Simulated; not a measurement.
# As3Hg3Ca3, r2SCAN: a self-consistent calculation at fixed positions

Program: an electronic-structure code (development build), plane waves with its own PAW datasets. The cell is a known structure type with other elements put in, then strained and with its atoms displaced. It was generated, and needn't be a real material.

## Input

Lengths are in Å, energies in eV and positions fractional. Keys for the starting density, mixing and convergence are left out.

```yaml
crystal:
  lattice:
    - [7.447757, -0.002699, -0.003873]
    - [-3.726216, 6.457708, -0.000961]
    - [-0.002295, -0.001982, 4.415929]
  atoms:
    - { symbol: As, position: [0.322001, 0.668552, 0.017065] }
    - { symbol: As, position: [0.674475, 0.336027, 0.98839] }
    - { symbol: Hg, position: [0.253893, 0.008861, 0.986947] }
    - { symbol: Hg, position: [0.727904, 0.75343, 0.006555] }
    - { symbol: Hg, position: [0.993654, 0.242656, 0.022463] }
    - { symbol: Ca, position: [0.589939, 0.987369, 0.52618] }
    - { symbol: Ca, position: [0.39554, 0.402685, 0.487154] }
    - { symbol: Ca, position: [0.011954, 0.598484, 0.489283] }
    - { symbol: As, position: [0.005692, 0.994258, 0.481311] }
kpoints:
  mp_grid: { grid: [3, 3, 4], shift: [0.5, 0.0, 0.5] }
magnetization:
  spin_polarized: false
scf:
  occupations: { method: fermi_dirac }
  lower_state_search: "off"
hamiltonian:
  pseudopotentials: { kind: paw }
  xc: r2scan
basis:
  ecutwfc: 500
```

## Result

- Free energy: -61548.3794 eV per cell, -6838.7088 eV per atom (its zero depends on the PAW datasets)
- Energy extrapolated to zero smearing: -61548.3298 eV per cell
- Valence electrons: 135
- k-points at the start of the run: 18
- Spin: not polarised

Electrons near each atom are the smooth valence density's integral over a sphere (radii in Å: As 1.40, Hg 1.40, Ca 1.40). The spheres may overlap, only waves up to 11 Å⁻¹ are summed, and the values aren't ionic charges.

| Atom | Electrons |
|---|---|
| As 1 | 14.13 |
| As 2 | 14.05 |
| Hg 3 | 18.67 |
| Hg 4 | 18.66 |
| Hg 5 | 18.67 |
| Ca 6 | 8.39 |
| Ca 7 | 8.38 |
| Ca 8 | 8.40 |
| As 9 | 14.08 |

Long-wave Fourier components of the smooth valence density, as its integral over the cell times exp(-iG·r), in electrons:

| h k l | d, Å | Re | Im |
|---|---|---|---|
| 0 1 0 | 6.456 | 13.6 | 0.43 |
| 1 -1 0 | 6.454 | 11.4 | 2.57 |
| 1 0 0 | 6.449 | 11.0 | -1.32 |
| 0 0 1 | 4.416 | 38.4 | -3.31 |
| 1 -2 0 | 3.728 | 15.9 | -14.5 |
| 1 1 0 | 3.725 | 11.1 | -17.3 |
| 2 -1 0 | 3.724 | 6.30 | 14.7 |
| 0 1 -1 | 3.646 | -3.47 | -3.25 |
| 1 0 -1 | 3.646 | -4.45 | 5.84 |
| 1 -1 -1 | 3.645 | -8.80 | 4.52 |
| 1 -1 1 | 3.644 | -0.64 | -0.69 |
| 0 1 1 | 3.643 | -2.82 | 0.32 |
| 1 0 1 | 3.641 | -6.38 | -2.27 |
| 0 2 0 | 3.228 | -3.54 | -0.17 |

This state isn't known to be the ground state.
